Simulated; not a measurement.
# Pb2Cl3, PBE: a self-consistent calculation at fixed positions

Program: an electronic-structure code (development build), plane waves with its own PAW datasets. The cell is a known structure type with other elements put in, then strained and with its atoms displaced. It was generated, and needn't be a real material.

## Input

Lengths are in Å, energies in eV and positions fractional. Keys for the starting density, mixing and convergence are left out.

```yaml
crystal:
  lattice:
    - [0.010411, 4.38372, 0.048162]
    - [4.453405, 0.010411, 0.064833]
    - [2.124129, 2.117001, -7.269196]
  atoms:
    - { symbol: Pb, position: [0.15521, 0.134564, 0.698294] }
    - { symbol: Pb, position: [0.852844, 0.849656, 0.290531] }
    - { symbol: Cl, position: [0.753724, 0.249277, 0.504171] }
    - { symbol: Cl, position: [0.254841, 0.760733, 0.484061] }
    - { symbol: Cl, position: [0.511694, 0.48781, 0.007209] }
kpoints:
  mp_grid: { grid: [4, 4, 3], shift: [0.5, 0.5, 0.0] }
magnetization:
  spin_polarized: false
scf:
  occupations: { method: fermi_dirac, width: 0.0641 }
  lower_state_search: "off"
hamiltonian:
  pseudopotentials: { kind: paw }
  xc: pbe
basis:
  ecutwfc: 420
```

## Result

- Free energy: -27053.1901 eV per cell, -5410.6380 eV per atom (its zero depends on the PAW datasets)
- Energy extrapolated to zero smearing: -27053.1655 eV per cell
- Valence electrons: 49
- k-points at the start of the run: 24
- Spin: not polarised

Electrons near each atom are the smooth valence density's integral over a sphere (radii in Å: Pb 1.40, Cl 1.28). The spheres may overlap, only waves up to 11 Å⁻¹ are summed, and the values aren't ionic charges.

| Atom | Electrons |
|---|---|
| Pb 1 | 11.94 |
| Pb 2 | 11.93 |
| Cl 3 | 6.36 |
| Cl 4 | 6.37 |
| Cl 5 | 6.11 |

Long-wave Fourier components of the smooth valence density, as its integral over the cell times exp(-iG·r), in electrons:

| h k l | d, Å | Re | Im |
|---|---|---|---|
| 0 0 1 | 7.322 | -12.9 | -0.99 |
| 0 1 0 | 4.295 | 7.54 | 0.20 |
| 0 1 1 | 4.225 | 6.24 | 0.78 |
| 1 0 0 | 4.224 | 6.27 | 0.08 |
| 1 0 1 | 4.174 | 6.32 | 0.72 |
| 0 0 2 | 3.661 | -1.51 | -0.80 |
| 0 1 -1 | 3.338 | -20.1 | -0.64 |
| 1 0 -1 | 3.297 | -18.8 | 1.00 |
| 0 1 2 | 3.243 | -19.8 | -1.78 |
| 1 0 2 | 3.226 | -17.8 | 0.02 |
| 1 1 1 | 3.130 | 11.8 | 0.92 |
| 1 -1 0 | 3.117 | 11.7 | -1.75 |
| 1 1 0 | 2.916 | 6.14 | -0.47 |
| 1 -1 1 | 2.873 | 6.44 | -0.23 |

This state isn't known to be the ground state.
